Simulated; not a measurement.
# C2HgN2Se2, r2SCAN with spin-orbit coupling: a self-consistent calculation at fixed positions

Program: an electronic-structure code (development build), plane waves with its own PAW datasets. The cell is a known structure type with other elements put in, at an estimated volume. It was generated, and needn't be a real material.

## Input

Lengths are in Å, energies in eV and positions fractional. Keys for the starting density, mixing and convergence are left out.

```yaml
crystal:
  lattice:
    - [0.0, 4.217134, 0.0]
    - [5.674664, -2.108567, 0.0]
    - [0.617828, 0.0, -6.685336]
  atoms:
    - { symbol: C, position: [0.2597, 0.5194, 0.7739] }
    - { symbol: C, position: [0.7403, 0.4806, 0.2261] }
    - { symbol: Hg, position: [0.0, 0.0, 0.0] }
    - { symbol: "N", position: [0.358, 0.716, 0.8362] }
    - { symbol: "N", position: [0.642, 0.284, 0.1638] }
    - { symbol: Se, position: [0.1269, 0.2538, 0.6778] }
    - { symbol: Se, position: [0.8731, 0.7462, 0.3222] }
kpoints:
  mp_grid: { grid: [5, 3, 3], shift: [0.5, 0.0, 0.0] }
magnetization:
  noncollinear: true
  spin_orbit: true
scf:
  occupations: { method: fermi_dirac }
hamiltonian:
  pseudopotentials: { kind: paw_fr }
  xc: r2scan
basis:
  ecutwfc: 500
```

## Result

- Free energy: -26022.1683 eV per cell, -3717.4526 eV per atom (its zero depends on the PAW datasets)
- Energy extrapolated to zero smearing: -26022.1683 eV per cell
- Valence electrons: 70
- k-points at the start of the run: 23
- Spin: spinor wavefunctions, with every site's spin moment under 0.01 μB

Electrons near each atom are the smooth valence density's integral over a sphere (radii in Å: C 1.06, Hg 1.40, N 1.02, Se 1.40). The spheres may overlap, only waves up to 11 Å⁻¹ are summed, and the values aren't ionic charges.

| Atom | Electrons |
|---|---|
| C 1 | 4.68 |
| C 2 | 4.68 |
| Hg 3 | 18.55 |
| N 4 | 5.13 |
| N 5 | 5.13 |
| Se 6 | 15.49 |
| Se 7 | 15.49 |

Long-wave Fourier components of the smooth valence density, as the integral over the cell of the density times exp(-iG·r), in electrons:

| h k l | d, Å | Re | Im |
|---|---|---|---|
| 0 0 1 | 6.685 | 11.0 | 0.00 |
| 0 1 0 | 5.651 | 7.99 | 0.00 |
| 0 1 1 | 4.526 | 30.3 | 0.00 |
| 0 1 -1 | 4.132 | -1.65 | 0.00 |
| 1 0 0 | 3.951 | 26.9 | 0.00 |
| 1 -1 0 | 3.951 | 26.9 | 0.00 |
| 1 0 1 | 3.450 | 29.2 | 0.00 |
| 1 -1 -1 | 3.450 | 29.2 | 0.00 |
| 1 0 -1 | 3.354 | -20.4 | 0.00 |
| 1 -1 1 | 3.354 | -20.4 | 0.00 |
| 0 0 2 | 3.343 | -8.92 | 0.00 |
| 0 1 2 | 3.001 | -5.50 | 0.00 |
| 0 2 0 | 2.825 | -11.1 | 0.00 |
| 1 1 0 | 2.809 | 2.97 | 0.00 |

This state isn't known to be the ground state.
